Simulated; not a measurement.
# La2O2Se, r2SCAN: a self-consistent calculation at fixed positions

Program: an electronic-structure code (development build), plane waves with its own PAW datasets. The cell is strained, with displaced atoms. It was generated, and needn't be a real material.

## Input

Lengths are in Å, energies in eV and positions fractional. Keys for the starting density, mixing and convergence are left out.

```yaml
crystal:
  lattice:
    - [2.038386, 3.493047, -0.013267]
    - [-2.131249, 3.546662, -0.05831]
    - [0.078841, -0.072333, 7.021377]
  atoms:
    - { symbol: La, position: [0.335007, 0.317948, 0.29718] }
    - { symbol: La, position: [0.669747, 0.675637, 0.705123] }
    - { symbol: O, position: [0.335795, 0.3318, 0.614339] }
    - { symbol: O, position: [0.663851, 0.656747, 0.385002] }
    - { symbol: Se, position: [0.995608, 0.998084, 0.996545] }
kpoints:
  mp_grid: { grid: [5, 5, 3], shift: [0.0, 0.5, 0.0] }
magnetization:
  spin_polarized: false
scf:
  occupations: { method: methfessel_paxton, width: 0.0218 }
  lower_state_search: "off"
hamiltonian:
  pseudopotentials: { kind: paw }
  xc: r2scan
basis:
  ecutwfc: 500
```

## Result

- Free energy: -19156.2237 eV per cell, -3831.2447 eV per atom (its zero depends on the PAW datasets)
- Energy extrapolated to zero smearing: -19156.2237 eV per cell
- Valence electrons: 50
- k-points at the start of the run: 38
- Spin: not polarised

Electrons near each atom are the smooth valence density's integral over a sphere (radii in Å: La 1.40, O 0.95, Se 1.40). The spheres may overlap, only waves up to 11 Å⁻¹ are summed, and the values aren't ionic charges.

| Atom | Electrons |
|---|---|
| La 1 | 8.27 |
| La 2 | 8.27 |
| O 3 | 5.74 |
| O 4 | 5.74 |
| Se 5 | 15.19 |

Long-wave Fourier components of the smooth valence density, as the integral over the cell of the density times exp(-iG·r), in electrons:

| h k l | d, Å | Re | Im |
|---|---|---|---|
| 0 0 1 | 7.019 | 1.23 | 0.34 |
| 0 1 0 | 3.627 | 2.28 | -0.14 |
| 1 0 0 | 3.546 | 1.73 | 0.41 |
| 1 1 0 | 3.518 | 1.52 | 0.27 |
| 0 0 2 | 3.510 | 4.87 | 0.65 |
| 0 1 -1 | 3.261 | 19.1 | 0.08 |
| 0 1 1 | 3.185 | 14.0 | 0.65 |
| 1 0 1 | 3.176 | 14.4 | 0.73 |
| 1 1 -1 | 3.171 | 14.8 | 0.45 |
| 1 0 -1 | 3.155 | 18.2 | 0.00 |
| 1 1 1 | 3.120 | 17.2 | 0.59 |
| 0 1 -2 | 2.560 | 15.2 | -0.13 |
| 1 1 -2 | 2.510 | 7.35 | -0.18 |
| 1 0 2 | 2.505 | 7.25 | 0.49 |

This state isn't known to be the ground state.
